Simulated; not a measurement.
# PbGeTe3, a composed functional: a self-consistent calculation at fixed positions

Program: an electronic-structure code (development build), plane waves with its own PAW datasets. The cell is a slab in vacuum. It was generated, and needn't be a real material.

## Input

Lengths are in Å, energies in eV and positions fractional. Keys for the starting density, mixing and convergence are left out.

```yaml
crystal:
  lattice:
    - [7.098766, 0.0, 0.0]
    - [3.564918, -6.131165, 0.0]
    - [0.0, 0.0, 18.981963]
  atoms:
    - { symbol: Pb, position: [0.314566, 0.333549, 0.233176] }
    - { symbol: Ge, position: [0.011133, 0.985324, 0.186872] }
    - { symbol: Te, position: [0.665756, 0.973708, 0.134703] }
    - { symbol: Te, position: [0.001236, 0.288332, 0.142259] }
    - { symbol: Te, position: [0.344855, 0.660996, 0.130672] }
kpoints:
  mp_grid: { grid: [3, 3, 1], shift: [0.5, 0.0, 0.0] }
magnetization:
  spin_polarized: false
scf:
  occupations: { method: fermi_dirac }
  lower_state_search: "off"
hamiltonian:
  pseudopotentials: { kind: paw }
  xc: { exchange: rpw86, correlation: lyp }
basis:
  ecutwfc: 420
```

## Result

- Free energy: -37383.2938 eV per cell, -7476.6588 eV per atom (its zero depends on the PAW datasets)
- Energy extrapolated to zero smearing: -37383.2184 eV per cell
- Valence electrons: 76
- k-points at the start of the run: 5
- Spin: not polarised

Electrons near each atom are the smooth valence density's integral over a sphere (radii in Å: Pb 1.40, Ge 1.40, Te 1.40). The spheres may overlap, only waves up to 11 Å⁻¹ are summed, and the values aren't ionic charges.

| Atom | Electrons |
|---|---|
| Pb 1 | 11.91 |
| Ge 2 | 13.11 |
| Te 3 | 14.00 |
| Te 4 | 14.22 |
| Te 5 | 14.05 |

Long-wave Fourier components of the smooth valence density, as its integral over the cell times exp(-iG·r), in electrons:

| h k l | d, Å | Re | Im |
|---|---|---|---|
| 0 0 1 | 18.982 | 37.9 | -61.9 |
| 0 0 2 | 9.491 | -28.1 | -56.8 |
| 0 0 3 | 6.327 | -50.1 | -6.87 |
| 1 1 0 | 6.150 | 7.08 | 6.37 |
| 1 0 0 | 6.137 | 6.90 | -11.1 |
| 0 1 0 | 6.131 | 9.58 | -8.29 |
| 1 1 1 | 5.851 | 12.0 | -5.97 |
| 1 1 -1 | 5.851 | -1.12 | 4.83 |
| 1 0 1 | 5.839 | -7.68 | -8.08 |
| 1 0 -1 | 5.839 | 13.8 | 5.32 |
| 0 1 1 | 5.834 | -2.84 | -7.38 |
| 0 1 -1 | 5.834 | 15.0 | 8.33 |
| 1 1 2 | 5.161 | -2.10 | -15.9 |
| 1 1 -2 | 5.161 | -0.40 | 1.60 |

This state isn't known to be the ground state.
